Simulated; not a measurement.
# Bi4C4, PBE with spin-orbit coupling: a self-consistent calculation at fixed positions

Program: an electronic-structure code (development build), plane waves with its own PAW datasets. The cell is a crystal's, with a point defect. It was generated, and needn't be a real material.

## Input

Lengths are in Å, energies in eV and positions fractional. Keys for the starting density, mixing and convergence are left out.

```yaml
crystal:
  lattice:
    - [4.220343, 0.006908, -4.059935]
    - [0.014148, 8.031367, 0.000332]
    - [4.179475, 0.00724, 4.019066]
  atoms:
    - { symbol: Bi, position: [0.017661, 0.985039, 0.000945] }
    - { symbol: Bi, position: [0.03574, 0.500352, 0.005705] }
    - { symbol: Bi, position: [0.509394, 0.011599, 0.497318] }
    - { symbol: C, position: [0.46947, 0.476223, 0.494664] }
    - { symbol: C, position: [0.981562, 0.267647, 0.507277] }
    - { symbol: Bi, position: [0.996315, 0.748544, 0.49926] }
    - { symbol: C, position: [0.473484, 0.259402, 0.017682] }
    - { symbol: C, position: [0.493478, 0.758547, 0.991658] }
kpoints:
  mp_grid: { grid: [3, 3, 3], shift: [0.0, 0.5, 0.0] }
magnetization:
  noncollinear: true
  spin_orbit: true
scf:
  occupations: { method: fermi_dirac }
hamiltonian:
  pseudopotentials: { kind: paw_fr }
  xc: pbe
basis:
  ecutwfc: 420
```

## Result

- Free energy: -50729.2582 eV per cell, -6341.1573 eV per atom (its zero depends on the PAW datasets)
- Energy extrapolated to zero smearing: -50729.0634 eV per cell
- Valence electrons: 76
- k-points at the start of the run: 14
- Spin: spinor wavefunctions, with every site's spin moment under 0.01 μB

Electrons near each atom are the smooth valence density's integral over a sphere (radii in Å: Bi 1.40, C 1.06). The spheres may overlap, only waves up to 11 Å⁻¹ are summed, and the values aren't ionic charges.

| Atom | Electrons |
|---|---|
| Bi 1 | 12.62 |
| Bi 2 | 12.59 |
| Bi 3 | 12.60 |
| C 4 | 2.84 |
| C 5 | 2.89 |
| Bi 6 | 12.69 |
| C 7 | 2.89 |
| C 8 | 2.91 |

Long-wave Fourier components of the smooth valence density, as its integral over the cell times exp(-iG·r), in electrons:

| h k l | d, Å | Re | Im |
|---|---|---|---|
| 0 1 0 | 8.031 | 9.10 | 9.50 |
| 1 0 0 | 5.852 | 17.4 | -4.06 |
| 0 0 1 | 5.794 | -0.03 | -0.94 |
| 1 1 0 | 4.735 | -8.50 | 12.8 |
| 1 -1 0 | 4.724 | -8.08 | -7.86 |
| 0 1 1 | 4.704 | -7.94 | -5.37 |
| 0 1 -1 | 4.693 | -7.24 | -5.89 |
| 1 0 1 | 4.200 | 14.4 | -4.64 |
| 1 0 -1 | 4.039 | 14.3 | -4.71 |
| 0 2 0 | 4.016 | 14.1 | 2.35 |
| 1 1 1 | 3.727 | 7.94 | -6.70 |
| 1 -1 1 | 3.716 | 7.22 | 7.45 |
| 1 -1 -1 | 3.609 | 8.08 | 6.80 |
| 1 1 -1 | 3.608 | 6.32 | -7.29 |

A later search on this cell and these settings reached a state 107 meV per atom lower, so the state above isn't the ground state.
